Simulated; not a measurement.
# SY, a composed functional: a self-consistent calculation at fixed positions

Program: an electronic-structure code (development build), plane waves with its own PAW datasets. The cell is a known structure type with other elements put in, at an estimated volume. It was generated, and needn't be a real material.

## Input

Lengths are in Å, energies in eV and positions fractional. Keys for the starting density, mixing and convergence are left out.

```yaml
crystal:
  lattice:
    - [0.0, 2.738382, 2.738382]
    - [2.738382, 0.0, 2.738382]
    - [2.738382, 2.738382, 0.0]
  atoms:
    - { symbol: S, position: [0.0, 0.0, 0.0] }
    - { symbol: "Y", position: [0.5, 0.5, 0.5] }
kpoints:
  mp_grid: { grid: [6, 6, 6], shift: [0.0, 0.0, 0.0] }
magnetization:
  spin_polarized: false
scf:
  occupations: { method: methfessel_paxton, width: 0.0199 }
  lower_state_search: "off"
hamiltonian:
  pseudopotentials: { kind: paw }
  xc: { exchange: { pbe: 0.69, rpw86: 0.31 }, correlation: lda }
basis:
  ecutwfc: 420
```

## Result

- Free energy: -4831.4795 eV per cell, -2415.7398 eV per atom (its zero depends on the PAW datasets)
- Energy extrapolated to zero smearing: -4831.4795 eV per cell
- Valence electrons: 17
- k-points at the start of the run: 16
- Spin: not polarised

Electrons near each atom are the smooth valence density's integral over a sphere (radii in Å: S 1.32, Y 1.40). The spheres may overlap, only waves up to 11 Å⁻¹ are summed, and the values aren't ionic charges.

| Atom | Electrons |
|---|---|
| S 1 | 5.63 |
| Y 2 | 9.01 |

Long-wave Fourier components of the smooth valence density, as its integral over the cell times exp(-iG·r), in electrons:

| h k l | d, Å | Re | Im |
|---|---|---|---|
| 0 0 1 | 3.162 | -2.64 | 0.00 |
| 0 1 0 | 3.162 | -2.64 | 0.00 |
| 1 0 0 | 3.162 | -2.64 | 0.00 |
| 1 1 1 | 3.162 | -2.64 | 0.00 |
| 0 1 1 | 2.738 | 7.03 | 0.00 |
| 1 0 1 | 2.738 | 7.03 | 0.00 |
| 1 1 0 | 2.738 | 7.03 | 0.00 |
| 0 1 -1 | 1.936 | 3.36 | 0.00 |
| 1 0 -1 | 1.936 | 3.36 | 0.00 |
| 1 1 2 | 1.936 | 3.36 | 0.00 |
| 1 2 1 | 1.936 | 3.36 | 0.00 |
| 1 -1 0 | 1.936 | 3.36 | 0.00 |
| 2 1 1 | 1.936 | 3.36 | 0.00 |
| 0 1 2 | 1.651 | -1.61 | 0.00 |

This state isn't known to be the ground state.
